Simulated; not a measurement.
# Be3Au2, PBE: a self-consistent calculation at fixed positions

Program: an electronic-structure code (development build), plane waves with its own PAW datasets. The cell is a slab in vacuum. It was generated, and needn't be a real material.

## Input

Lengths are in Å, energies in eV and positions fractional. Keys for the starting density, mixing and convergence are left out.

```yaml
crystal:
  lattice:
    - [3.047759, 0.0, 0.0]
    - [-0.064506, -3.041022, 0.0]
    - [0.0, 0.0, 19.7552]
  atoms:
    - { symbol: Be, position: [0.105063, 0.882566, 0.311759] }
    - { symbol: Be, position: [0.148311, 0.911048, 0.171954] }
    - { symbol: Au, position: [0.638173, 0.314184, 0.100132] }
    - { symbol: Au, position: [0.044974, 0.807189, 0.03631] }
    - { symbol: Be, position: [0.640554, 0.413297, 0.237551] }
kpoints:
  mp_grid: { grid: [6, 6, 1], shift: [0.5, 0.5, 0.0] }
magnetization:
  spin_polarized: false
scf:
  occupations: { method: fermi_dirac }
  lower_state_search: "off"
hamiltonian:
  pseudopotentials: { kind: paw }
  xc: pbe
basis:
  ecutwfc: 420
```

## Result

- Free energy: -26571.4263 eV per cell, -5314.2853 eV per atom (its zero depends on the PAW datasets)
- Energy extrapolated to zero smearing: -26571.3954 eV per cell
- Valence electrons: 44
- k-points at the start of the run: 18
- Spin: not polarised

Electrons near each atom are the smooth valence density's integral over a sphere (radii in Å: Be 1.31, Au 1.40). The spheres may overlap, only waves up to 11 Å⁻¹ are summed, and the values aren't ionic charges.

| Atom | Electrons |
|---|---|
| Be 1 | 1.23 |
| Be 2 | 1.80 |
| Au 3 | 18.47 |
| Au 4 | 18.32 |
| Be 5 | 1.53 |

Long-wave Fourier components of the smooth valence density, as its integral over the cell times exp(-iG·r), in electrons:

| h k l | d, Å | Re | Im |
|---|---|---|---|
| 0 0 1 | 19.755 | 33.8 | -20.7 |
| 0 0 2 | 9.878 | 17.8 | -25.7 |
| 0 0 3 | 6.585 | 7.38 | -24.7 |
| 0 0 4 | 4.939 | -2.35 | -21.3 |
| 0 0 5 | 3.951 | -8.20 | -12.7 |
| 0 0 6 | 3.292 | -7.20 | -4.82 |
| 1 0 0 | 3.047 | 4.02 | 5.51 |
| 0 1 0 | 3.041 | -0.18 | 0.46 |
| 1 0 1 | 3.011 | 9.21 | 5.61 |
| 1 0 -1 | 3.011 | 0.53 | 2.31 |
| 0 1 1 | 3.006 | -3.22 | 3.53 |
| 0 1 -1 | 3.006 | 4.03 | 0.46 |
| 1 0 2 | 2.912 | 14.1 | 1.99 |
| 1 0 -2 | 2.912 | 0.74 | -2.26 |

This state isn't known to be the ground state.
